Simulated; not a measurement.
# Hg2P2O8Li2, r2SCAN: a self-consistent calculation at fixed positions

Program: an electronic-structure code (development build), plane waves with its own PAW datasets. The cell is strained, with displaced atoms. It was generated, and needn't be a real material.

## Input

Lengths are in Å, energies in eV and positions fractional. Keys for the starting density, mixing and convergence are left out.

```yaml
crystal:
  lattice:
    - [4.631879, -0.002531, 0.007582]
    - [-0.002531, 4.635467, 0.00888]
    - [0.013285, 0.01556, 8.141202]
  atoms:
    - { symbol: Hg, position: [0.4817, 0.982929, 0.170112] }
    - { symbol: Hg, position: [0.021177, 0.521392, 0.845287] }
    - { symbol: P, position: [0.995758, 0.512875, 0.264527] }
    - { symbol: P, position: [0.500397, 0.992929, 0.746249] }
    - { symbol: O, position: [0.188878, 0.309494, 0.128753] }
    - { symbol: O, position: [0.311581, 0.806857, 0.864518] }
    - { symbol: O, position: [0.810786, 0.679953, 0.132852] }
    - { symbol: O, position: [0.696357, 0.163749, 0.848383] }
    - { symbol: O, position: [0.216881, 0.690461, 0.364421] }
    - { symbol: O, position: [0.68686, 0.804924, 0.637989] }
    - { symbol: O, position: [0.793791, 0.325593, 0.365541] }
    - { symbol: O, position: [0.313523, 0.200561, 0.627866] }
    - { symbol: Li, position: [0.508686, 0.499555, 0.501356] }
    - { symbol: Li, position: [0.007841, 0.994177, 0.509164] }
kpoints:
  mp_grid: { grid: [4, 4, 3], shift: [0.0, 0.5, 0.0] }
magnetization:
  spin_polarized: false
scf:
  occupations: { method: fermi_dirac }
  lower_state_search: "off"
hamiltonian:
  pseudopotentials: { kind: paw }
  xc: r2scan
basis:
  ecutwfc: 500
```

## Result

- Free energy: -34137.9558 eV per cell, -2438.4254 eV per atom (its zero depends on the PAW datasets)
- Energy extrapolated to zero smearing: -34137.9558 eV per cell
- Valence electrons: 104
- k-points at the start of the run: 24
- Spin: not polarised

Electrons near each atom are the smooth valence density's integral over a sphere (radii in Å: Hg 1.40, P 1.39, O 0.95, Li 1.40). The spheres may overlap, only waves up to 11 Å⁻¹ are summed, and the values aren't ionic charges.

| Atom | Electrons |
|---|---|
| Hg 1 | 18.54 |
| Hg 2 | 18.62 |
| P 3 | 8.94 |
| P 4 | 9.89 |
| O 5 | 5.76 |
| O 6 | 5.98 |
| O 7 | 5.86 |
| O 8 | 5.97 |
| O 9 | 5.90 |
| O 10 | 5.96 |
| O 11 | 5.93 |
| O 12 | 5.85 |
| Li 13 | 3.68 |
| Li 14 | 3.19 |

Long-wave Fourier components of the smooth valence density, as its integral over the cell times exp(-iG·r), in electrons:

| h k l | d, Å | Re | Im |
|---|---|---|---|
| 0 0 1 | 8.141 | 13.1 | -0.20 |
| 0 1 0 | 4.635 | -0.48 | 4.63 |
| 1 0 0 | 4.632 | -1.52 | -3.79 |
| 0 0 2 | 4.071 | -19.7 | 0.94 |
| 0 1 1 | 4.035 | -0.66 | -5.74 |
| 1 0 1 | 4.032 | 2.08 | 7.93 |
| 0 1 -1 | 4.022 | -0.24 | 10.5 |
| 1 0 -1 | 4.020 | 2.91 | -12.2 |
| 1 -1 0 | 3.278 | -31.2 | 0.35 |
| 1 1 0 | 3.275 | -30.4 | 0.20 |
| 0 1 2 | 3.064 | -4.16 | -23.8 |
| 1 0 2 | 3.063 | 3.18 | 21.5 |
| 0 1 -2 | 3.053 | -1.39 | 20.5 |
| 1 0 -2 | 3.053 | 2.30 | -21.8 |

This state isn't known to be the ground state.
